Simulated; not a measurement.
# ErTe, a composed functional +U: a self-consistent calculation at fixed positions

Program: an electronic-structure code (development build), plane waves with its own PAW datasets. The cell is a crystal's, with a point defect. It was generated, and needn't be a real material.

## Input

Lengths are in Å, energies in eV and positions fractional. Keys for the starting density, mixing and convergence are left out.

```yaml
crystal:
  lattice:
    - [0.00047, 3.076783, 3.077773]
    - [3.075216, -0.002023, 3.080266]
    - [3.071951, 3.076011, 0.001242]
  atoms:
    - { symbol: Er, position: [0.037613, 0.030717, 0.954969] }
    - { symbol: Te, position: [0.435217, 0.507743, 0.441285] }
kpoints:
  mp_grid: { grid: [5, 5, 5], shift: [0.0, 0.5, 0.0] }
magnetization:
  spin_polarized: false
scf:
  occupations: { method: methfessel_paxton, width: 0.0845 }
hamiltonian:
  pseudopotentials: { kind: paw }
  xc: { exchange: b88, correlation: pbe }
  hubbard:
    projectors: all-electron-ortho-atomic
    sites: [{ species: Er, l: f, u_eff: 3.22 }]
basis:
  ecutwfc: 420
```

## Result

- Free energy: -19120.8290 eV per cell, -9560.4145 eV per atom (its zero depends on the PAW datasets)
- Energy extrapolated to zero smearing: -19120.8290 eV per cell
- Valence electrons: 38
- k-points at the start of the run: 63
- Spin: not polarised

Electrons near each atom are the smooth valence density's integral over a sphere (radii in Å: Er 1.40, Te 1.40). The spheres may overlap, only waves up to 11 Å⁻¹ are summed, and the values aren't ionic charges.

| Atom | Electrons |
|---|---|
| Er 1 | 20.17 |
| Te 2 | 14.39 |

Eigenvalues of the Hubbard occupation matrices (for one spin):

- Er 1 4f: 0.00 0.99 0.99 0.99 1.00 1.00 1.00

Long-wave Fourier components of the smooth valence density, as its integral over the cell times exp(-iG·r), in electrons:

| h k l | d, Å | Re | Im |
|---|---|---|---|
| 0 1 0 | 3.555 | 4.99 | -2.57 |
| 1 1 1 | 3.552 | 7.87 | -9.59 |
| 1 0 0 | 3.551 | 5.72 | -8.09 |
| 0 0 1 | 3.550 | 5.37 | 0.59 |
| 1 1 0 | 3.078 | 22.5 | -2.79 |
| 1 0 1 | 3.077 | 21.7 | 7.46 |
| 0 1 1 | 3.073 | 24.0 | 4.38 |
| 0 1 -1 | 2.177 | 16.1 | -7.86 |
| 1 2 1 | 2.176 | 15.9 | 0.40 |
| 2 1 1 | 2.176 | 13.3 | 1.78 |
| 1 -1 0 | 2.176 | 17.3 | 2.43 |
| 1 0 -1 | 2.174 | 16.4 | -5.36 |
| 1 1 2 | 2.174 | 14.2 | 7.44 |
| 1 2 0 | 1.857 | 2.65 | -7.12 |

This state isn't known to be the ground state.
